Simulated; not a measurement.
# CsTeAg5Mg2, PBE: a self-consistent calculation at fixed positions

Program: an electronic-structure code (development build), plane waves with its own PAW datasets. The cell is a known structure type with other elements put in, then strained and with its atoms displaced. It was generated, and needn't be a real material.

## Input

Lengths are in Å, energies in eV and positions fractional. Keys for the starting density, mixing and convergence are left out.

```yaml
crystal:
  lattice:
    - [4.194636, 0.013521, 0.061382]
    - [0.013521, 4.296728, -0.002479]
    - [0.160853, -0.006497, 11.216915]
  atoms:
    - { symbol: Cs, position: [0.504427, 0.476359, 0.499363] }
    - { symbol: Te, position: [0.517802, 0.5035, 0.005082] }
    - { symbol: Ag, position: [0.989419, 0.981856, 0.99395] }
    - { symbol: Ag, position: [0.00687, 0.502922, 0.200929] }
    - { symbol: Ag, position: [0.488961, 0.003334, 0.188025] }
    - { symbol: Ag, position: [0.996837, 0.490361, 0.80722] }
    - { symbol: Ag, position: [0.51608, 0.998652, 0.799917] }
    - { symbol: Mg, position: [0.988057, 0.007222, 0.316514] }
    - { symbol: Mg, position: [0.011448, 0.996756, 0.681283] }
kpoints:
  mp_grid: { grid: [4, 4, 2], shift: [0.5, 0.5, 0.5] }
magnetization:
  spin_polarized: false
scf:
  occupations: { method: fermi_dirac }
  lower_state_search: "off"
hamiltonian:
  pseudopotentials: { kind: paw }
  xc: pbe
basis:
  ecutwfc: 420
```

## Result

- Free energy: -54449.4724 eV per cell, -6049.9414 eV per atom (its zero depends on the PAW datasets)
- Energy extrapolated to zero smearing: -54449.4393 eV per cell
- Valence electrons: 140
- k-points at the start of the run: 16
- Spin: not polarised

Electrons near each atom are the smooth valence density's integral over a sphere (radii in Å: Cs 1.40, Te 1.40, Ag 1.40, Mg 1.40). The spheres may overlap, only waves up to 11 Å⁻¹ are summed, and the values aren't ionic charges.

| Atom | Electrons |
|---|---|
| Cs 1 | 6.72 |
| Te 2 | 14.09 |
| Ag 3 | 18.05 |
| Ag 4 | 18.13 |
| Ag 5 | 18.14 |
| Ag 6 | 18.12 |
| Ag 7 | 18.13 |
| Mg 8 | 9.22 |
| Mg 9 | 9.23 |

Long-wave Fourier components of the smooth valence density, as its integral over the cell times exp(-iG·r), in electrons:

| h k l | d, Å | Re | Im |
|---|---|---|---|
| 0 0 1 | 11.213 | 42.2 | 0.30 |
| 0 0 2 | 5.607 | -27.1 | -0.28 |
| 0 1 0 | 4.297 | 14.6 | 0.23 |
| 1 0 0 | 4.193 | 14.7 | 2.62 |
| 0 1 -1 | 4.014 | 1.71 | 0.80 |
| 0 1 1 | 4.011 | 2.04 | 3.98 |
| 1 0 1 | 3.966 | -1.13 | 2.42 |
| 1 0 -1 | 3.891 | 3.23 | 1.79 |
| 0 0 3 | 3.738 | -13.1 | -0.13 |
| 0 1 -2 | 3.413 | -10.4 | 3.09 |
| 0 1 2 | 3.408 | -8.98 | 0.74 |
| 1 0 2 | 3.406 | -13.7 | 6.24 |
| 1 0 -2 | 3.312 | -7.86 | -2.26 |
| 1 1 0 | 3.011 | -11.5 | 1.57 |

This state isn't known to be the ground state.
